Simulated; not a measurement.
# Mo, PBE with spin-orbit coupling: a self-consistent calculation at fixed positions

Program: an electronic-structure code (development build), plane waves with its own PAW datasets. The cell matches entry 9008543 of the Crystallography Open Database, at 1.030 times its volume per atom.

## Input

Lengths are in Å, energies in eV and positions fractional. Keys for the starting density, mixing and convergence are left out.

```yaml
crystal:
  lattice:
    - [-1.58932724, 1.58932724, 1.58932724]
    - [1.58932724, -1.58932724, 1.58932724]
    - [1.58932724, 1.58932724, -1.58932724]
  atoms:
    - { symbol: Mo, position: [0.0, 0.0, 0.0], spin: 2, spin_axis: [0.57735, 0.57735, -0.57735] }
kpoints:
  mp_grid: { grid: [8, 8, 8], shift: [0.5, 0.5, 0.5] }
magnetization:
  noncollinear: true
  spin_orbit: true
scf:
  occupations: { method: fermi_dirac, width: 0.0238 }
hamiltonian:
  pseudopotentials: { kind: paw_fr }
  xc: pbe
basis:
  ecutwfc: 420
```

## Result

- Free energy: -4957.1829 eV per cell, -4957.1829 eV per atom (its zero depends on the PAW datasets)
- Energy extrapolated to zero smearing: -4957.1818 eV per cell
- Valence electrons: 14
- k-points at the start of the run: 60
- Spin: spinor wavefunctions, with every site's spin moment under 0.01 μB

Electrons near each atom are the smooth valence density's integral over a sphere (radii in Å: Mo 1.40). The spheres may overlap, only waves up to 11 Å⁻¹ are summed, and the values aren't ionic charges.

| Atom | Electrons |
|---|---|
| Mo 1 | 12.79 |

Long-wave Fourier components of the smooth valence density, as its integral over the cell times exp(-iG·r), in electrons:

| h k l | d, Å | Re | Im |
|---|---|---|---|
| 0 1 -1 | 2.248 | 5.26 | 0.00 |
| 1 0 0 | 2.248 | 5.26 | 0.00 |
| 0 0 1 | 2.248 | 5.26 | 0.00 |
| 0 1 0 | 2.248 | 5.26 | 0.00 |
| 1 0 -1 | 2.248 | 5.26 | 0.00 |
| 1 -1 0 | 2.248 | 5.26 | 0.00 |
| 1 1 -1 | 1.589 | 2.56 | 0.00 |
| 1 -1 1 | 1.589 | 2.56 | 0.00 |
| 1 -1 -1 | 1.589 | 2.56 | 0.00 |
| 0 1 1 | 1.298 | 1.34 | 0.00 |
| 0 1 -2 | 1.298 | 1.34 | 0.00 |
| 0 2 -1 | 1.298 | 1.34 | 0.00 |
| 1 0 1 | 1.298 | 1.34 | 0.00 |
| 1 0 -2 | 1.298 | 1.34 | 0.00 |

This state isn't known to be the ground state.
